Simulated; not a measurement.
# S2Ce2F2, HSE06: a self-consistent calculation at fixed positions

Program: an electronic-structure code (development build), plane waves with its own PAW datasets. The cell matches entry 1532162 of the Crystallography Open Database, at 1.042 times its volume per atom.

## Input

Lengths are in Å, energies in eV and positions fractional. Keys for the starting density, mixing and convergence are left out.

```yaml
crystal:
  lattice:
    - [4.056527, 0.0, 0.0]
    - [0.0, 4.056527, 0.0]
    - [0.0, 0.0, 7.058091]
  atoms:
    - { symbol: S, position: [0.25, 0.25, 0.6493] }
    - { symbol: S, position: [0.75, 0.75, 0.3507] }
    - { symbol: Ce, position: [0.25, 0.25, 0.22921], spin: 1.0 }
    - { symbol: Ce, position: [0.75, 0.75, 0.77079], spin: 1.0 }
    - { symbol: F, position: [0.75, 0.25, 0.0] }
    - { symbol: F, position: [0.25, 0.75, 0.0] }
kpoints:
  mp_grid: { grid: [5, 5, 3], shift: [0, 0, 0] }
magnetization:
  spin_polarized: true
scf:
  occupations: { method: fermi_dirac, width: 0.0161 }
hamiltonian:
  pseudopotentials: { kind: paw }
  xc: hse06
basis:
  ecutwfc: 420
```

## Result

- Free energy: -16593.2137 eV per cell, -2765.5356 eV per atom (its zero depends on the PAW datasets)
- Energy extrapolated to zero smearing: -16593.2137 eV per cell
- Valence electrons: 50
- k-points at the start of the run: 12
- Spin: collinear
- Total spin moment of the cell: about 2.0 μB

Electrons near each atom are the smooth valence density's integral over a sphere (radii in Å: S 1.32, Ce 1.40, F 0.96). The spheres may overlap, only waves up to 11 Å⁻¹ are summed, and the values aren't ionic charges. The spin moments are the program's own, from other spheres that don't overlap.

| Atom | Electrons | Spin moment, μB |
|---|---|---|
| S 1 | 5.40 | -0.01 |
| S 2 | 5.40 | -0.01 |
| Ce 3 | 9.12 | 0.96 |
| Ce 4 | 9.12 | 0.96 |
| F 5 | 6.75 | 0.00 |
| F 6 | 6.75 | 0.00 |

Long-wave Fourier components of the smooth valence density, as its integral over the cell times exp(-iG·r), in electrons:

| h k l | d, Å | Re | Im |
|---|---|---|---|
| 0 0 1 | 7.058 | 9.68 | 0.00 |
| 0 0 2 | 3.529 | -1.40 | 0.00 |
| 0 1 1 | 3.517 | -5.80 | 0.00 |
| 0 1 -1 | 3.517 | 5.80 | 0.00 |
| 1 0 1 | 3.517 | -5.80 | 0.00 |
| 1 0 -1 | 3.517 | 5.80 | 0.00 |
| 1 1 0 | 2.868 | -2.65 | 0.00 |
| 1 -1 0 | 2.868 | 2.65 | 0.00 |
| 0 1 2 | 2.663 | -5.90 | 0.00 |
| 0 1 -2 | 2.663 | 5.90 | 0.00 |
| 1 0 2 | 2.663 | -5.90 | 0.00 |
| 1 0 -2 | 2.663 | 5.90 | 0.00 |
| 1 1 1 | 2.657 | 11.8 | 0.00 |
| 1 1 -1 | 2.657 | 11.8 | 0.00 |

This state isn't known to be the ground state. A hybrid can settle in a wrong state on a partly filled d or f shell, so these values are doubtful.
